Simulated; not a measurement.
# Mn2Se2, PBE: a self-consistent calculation at fixed positions

Program: an electronic-structure code (development build), plane waves with its own PAW datasets. The cell is a known structure type with other elements put in, at an estimated volume. It was generated, and needn't be a real material.

## Input

Lengths are in Å, energies in eV and positions fractional. Keys for the starting density, mixing and convergence are left out.

```yaml
crystal:
  lattice:
    - [5.43748809, 2.71874405, 2.71874405]
    - [2.71874405, 5.43748809, 2.71874405]
    - [2.71874405, 2.71874405, 5.43748809]
  atoms:
    - { symbol: Mn, position: [0.0, 0.0, 0.0], spin: 5.0 }
    - { symbol: Mn, position: [0.5, 0.5, 0.5], spin: 5.0 }
    - { symbol: Se, position: [0.25, 0.25, 0.25] }
    - { symbol: Se, position: [0.75, 0.75, 0.75] }
kpoints:
  mp_grid: { grid: [6, 6, 6], shift: [0.0, 0.0, 0.0] }
magnetization:
  spin_polarized: true
scf:
  occupations: { method: fermi_dirac }
hamiltonian:
  pseudopotentials: { kind: paw }
  xc: pbe
basis:
  ecutwfc: 420
```

## Result

- Free energy: -18737.3413 eV per cell, -4684.3353 eV per atom (its zero depends on the PAW datasets)
- Energy extrapolated to zero smearing: -18737.3395 eV per cell
- Valence electrons: 62
- k-points at the start of the run: 112 (the crystal's symmetry wasn't imposed)
- Spin: collinear
- Total spin moment of the cell: about 0.0 μB

Electrons near each atom are the smooth valence density's integral over a sphere (radii in Å: Mn 1.40, Se 1.40). The spheres may overlap, only waves up to 11 Å⁻¹ are summed, and the values aren't ionic charges. The spin moments are the program's own, from other spheres that don't overlap.

| Atom | Electrons | Spin moment, μB |
|---|---|---|
| Mn 1 | 13.95 | -4.20 |
| Mn 2 | 13.95 | 4.20 |
| Se 3 | 15.13 | 0.00 |
| Se 4 | 15.13 | 0.00 |

Long-wave Fourier components of the smooth valence density, as its integral over the cell times exp(-iG·r), in electrons:

| h k l | d, Å | Re | Im |
|---|---|---|---|
| 2 2 2 | 3.139 | -1.28 | 0.00 |
| 0 1 1 | 3.139 | -1.29 | 0.00 |
| 1 0 1 | 3.139 | -1.29 | 0.00 |
| 1 1 0 | 3.139 | -1.29 | 0.00 |
| 1 2 1 | 2.719 | 39.8 | 0.00 |
| 1 1 2 | 2.719 | 39.8 | 0.00 |
| 2 1 1 | 2.719 | 39.8 | 0.00 |
| 3 2 3 | 1.922 | 29.5 | 0.00 |
| 3 3 2 | 1.922 | 29.5 | 0.00 |
| 2 3 3 | 1.922 | 29.5 | 0.00 |
| 0 1 -1 | 1.922 | 29.5 | 0.00 |
| 1 0 -1 | 1.922 | 29.5 | 0.00 |
| 1 -1 0 | 1.922 | 29.5 | 0.00 |
| 3 3 4 | 1.639 | -0.36 | 0.00 |

This state isn't known to be the ground state.
